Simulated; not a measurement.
# EuAu2, r2SCAN: a self-consistent calculation at fixed positions

Program: an electronic-structure code (development build), plane waves with its own PAW datasets. The cell is a known structure type with other elements put in, at an estimated volume. It was generated, and needn't be a real material.

## Input

Lengths are in Å, energies in eV and positions fractional. Keys for the starting density, mixing and convergence are left out.

```yaml
crystal:
  lattice:
    - [0.0, 3.85341955, 0.0]
    - [3.85341955, 0.0, 0.0]
    - [1.92670927, 1.92670927, -4.7191113]
  atoms:
    - { symbol: Eu, position: [0.0, 0.0, 0.0] }
    - { symbol: Au, position: [0.325, 0.325, 0.35] }
    - { symbol: Au, position: [0.675, 0.675, 0.65] }
kpoints:
  mp_grid: { grid: [5, 5, 4], shift: [0.5, 0.5, 0.5] }
magnetization:
  spin_polarized: false
scf:
  occupations: { method: fermi_dirac }
  lower_state_search: standard
hamiltonian:
  pseudopotentials: { kind: paw }
  xc: r2scan
basis:
  ecutwfc: 500
```

## Result

- Free energy: -35102.1480 eV per cell, -11700.7160 eV per atom (its zero depends on the PAW datasets)
- Energy extrapolated to zero smearing: -35102.0774 eV per cell
- Valence electrons: 55
- k-points at the start of the run: 50 (the crystal's symmetry wasn't imposed)
- Spin: not polarised

Electrons near each atom are the smooth valence density's integral over a sphere (radii in Å: Eu 1.40, Au 1.40). The spheres may overlap, only waves up to 11 Å⁻¹ are summed, and the values aren't ionic charges.

| Atom | Electrons |
|---|---|
| Eu 1 | 14.69 |
| Au 2 | 17.84 |
| Au 3 | 17.84 |

Long-wave Fourier components of the smooth valence density, as the integral over the cell of the density times exp(-iG·r), in electrons:

| h k l | d, Å | Re | Im |
|---|---|---|---|
| 0 0 1 | 4.719 | -5.26 | 0.00 |
| 0 1 0 | 3.567 | -1.23 | 0.00 |
| 1 0 0 | 3.567 | -1.23 | 0.00 |
| 0 1 1 | 3.567 | -1.23 | 0.00 |
| 1 0 1 | 3.567 | -1.23 | 0.00 |
| 1 -1 0 | 2.725 | 30.2 | 0.00 |
| 1 1 1 | 2.725 | 30.2 | 0.00 |
| 0 1 -1 | 2.437 | 26.3 | 0.00 |
| 1 0 -1 | 2.437 | 26.3 | 0.00 |
| 0 1 2 | 2.437 | 26.3 | 0.00 |
| 1 0 2 | 2.437 | 26.3 | 0.00 |
| 1 1 0 | 2.360 | -3.06 | 0.00 |
| 1 -1 1 | 2.360 | -3.06 | 0.00 |
| 1 -1 -1 | 2.360 | -3.06 | 0.00 |

This state isn't known to be the ground state. Spin polarisation was switched off, and a magnetic state may lie much lower.
